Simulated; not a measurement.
# Os2F2Gd2, r2SCAN0: a self-consistent calculation at fixed positions

Program: an electronic-structure code (development build), plane waves with its own PAW datasets. The cell is a known structure type with other elements put in, at an estimated volume. It was generated, and needn't be a real material.

## Input

Lengths are in Å, energies in eV and positions fractional. Keys for the starting density, mixing and convergence are left out.

```yaml
crystal:
  lattice:
    - [3.65496731, 0.0, 0.0]
    - [0.0, 3.65496731, 0.0]
    - [0.0, 0.0, 6.5402323]
  atoms:
    - { symbol: Os, position: [0.25, 0.25, 0.645], spin: 2.0 }
    - { symbol: Os, position: [0.75, 0.75, 0.355], spin: -2.0 }
    - { symbol: F, position: [0.75, 0.25, 0.0] }
    - { symbol: F, position: [0.25, 0.75, 0.0] }
    - { symbol: Gd, position: [0.25, 0.25, 0.2295], spin: 7.0 }
    - { symbol: Gd, position: [0.75, 0.75, 0.7705], spin: -7.0 }
kpoints:
  mp_grid: { grid: [5, 5, 3], shift: [0, 0, 0] }
magnetization:
  spin_polarized: true
scf:
  occupations: { method: fermi_dirac, width: 0.012 }
hamiltonian:
  pseudopotentials: { kind: paw }
  xc: r2scan0
total_charge: -1
basis:
  ecutwfc: 500
```

## Result

- Free energy: -43073.5579 eV per cell, -7178.9263 eV per atom (its zero depends on the PAW datasets)
- Energy extrapolated to zero smearing: -43073.5577 eV per cell
- Valence electrons: 83
- k-points at the start of the run: 12
- Spin: collinear
- Total spin moment of the cell: about 11.3 μB

Electrons near each atom are the smooth valence density's integral over a sphere (radii in Å: Os 1.40, F 0.96, Gd 1.40). The spheres may overlap, only waves up to 11 Å⁻¹ are summed, and the values aren't ionic charges. The spin moments are the program's own, from other spheres that don't overlap.

| Atom | Electrons | Spin moment, μB |
|---|---|---|
| Os 1 | 15.17 | -1.44 |
| Os 2 | 15.17 | -1.44 |
| F 3 | 6.87 | -0.02 |
| F 4 | 6.87 | -0.02 |
| Gd 5 | 16.31 | 6.98 |
| Gd 6 | 16.31 | 6.98 |

Long-wave Fourier components of the smooth valence density, as its integral over the cell times exp(-iG·r), in electrons:

| h k l | d, Å | Re | Im |
|---|---|---|---|
| 0 0 1 | 6.540 | -0.15 | 0.00 |
| 0 1 0 | 3.655 | -0.02 | 0.00 |
| 1 0 0 | 3.655 | -0.02 | 0.00 |
| 0 0 2 | 3.270 | -15.4 | 0.00 |
| 0 1 1 | 3.191 | -6.43 | 0.00 |
| 0 1 -1 | 3.191 | 6.42 | 0.00 |
| 1 0 1 | 3.191 | -6.43 | 0.00 |
| 1 0 -1 | 3.191 | 6.42 | 0.00 |
| 1 1 0 | 2.584 | -23.4 | 0.00 |
| 1 -1 0 | 2.584 | 23.4 | 0.00 |
| 0 1 2 | 2.437 | -18.1 | 0.00 |
| 0 1 -2 | 2.437 | 18.2 | 0.00 |
| 1 0 2 | 2.437 | -18.1 | 0.00 |
| 1 0 -2 | 2.437 | 18.2 | 0.00 |

This state isn't known to be the ground state.
